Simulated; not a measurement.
# RbNbO3, HSE06: a self-consistent calculation at fixed positions

Program: an electronic-structure code (development build), plane waves with its own PAW datasets. The cell is strained, with displaced atoms. It was generated, and needn't be a real material.

## Input

Lengths are in Å, energies in eV and positions fractional. Keys for the starting density, mixing and convergence are left out.

```yaml
crystal:
  lattice:
    - [-4.099003, 0.001665, 0.000152]
    - [0.001102, -2.98834, 3.010269]
    - [-0.001325, 2.98724, 3.009177]
  atoms:
    - { symbol: Rb, position: [0.999499, 0.041691, 0.036163] }
    - { symbol: Nb, position: [0.532637, 0.525045, 0.529958] }
    - { symbol: O, position: [0.013005, 0.558144, 0.589008] }
    - { symbol: O, position: [0.482778, 0.122094, 0.578481] }
    - { symbol: O, position: [0.493443, 0.514508, 0.056079] }
kpoints:
  mp_grid: { grid: [2, 2, 2], shift: [0, 0, 0] }
magnetization:
  spin_polarized: false
scf:
  occupations: { method: fermi_dirac }
hamiltonian:
  pseudopotentials: { kind: paw }
  xc: hse06
basis:
  ecutwfc: 420
```

## Result

The hybrid ran on the mesh above. Its free energy and density were then corrected to a 5×4×4 mesh, by adding the change that a PBE run showed between the two meshes.

- Free energy: -9529.8536 eV per cell, -1905.9707 eV per atom (its zero depends on the PAW datasets)
- Valence electrons: 40
- k-points at the start of the run: 8
- Spin: not polarised

Electrons near each atom are the smooth valence density's integral over a sphere (radii in Å: Rb 1.40, Nb 1.40, O 0.95). The spheres may overlap, only waves up to 11 Å⁻¹ are summed, and the values aren't ionic charges.

| Atom | Electrons |
|---|---|
| Rb 1 | 7.53 |
| Nb 2 | 11.90 |
| O 3 | 5.73 |
| O 4 | 5.83 |
| O 5 | 5.69 |

Long-wave Fourier components of the smooth valence density, as the integral over the cell of the density times exp(-iG·r), in electrons:

| h k l | d, Å | Re | Im |
|---|---|---|---|
| 0 1 0 | 4.242 | -9.49 | -1.51 |
| 0 0 1 | 4.240 | -6.96 | 3.76 |
| 1 0 0 | 4.099 | -7.78 | 0.56 |
| 0 1 1 | 3.010 | 7.19 | -1.46 |
| 0 1 -1 | 2.988 | 6.39 | 1.03 |
| 1 -1 0 | 2.948 | 7.67 | -3.45 |
| 1 0 1 | 2.948 | 6.15 | -0.96 |
| 1 1 0 | 2.947 | 6.87 | 1.21 |
| 1 0 -1 | 2.946 | 5.94 | -0.49 |
| 1 1 1 | 2.426 | 5.36 | -7.00 |
| 1 -1 -1 | 2.426 | 4.20 | 9.15 |
| 1 -1 1 | 2.415 | 8.92 | 0.91 |
| 1 1 -1 | 2.413 | 9.11 | 1.68 |
| 0 2 0 | 2.121 | 11.5 | -8.47 |

This state isn't known to be the ground state.
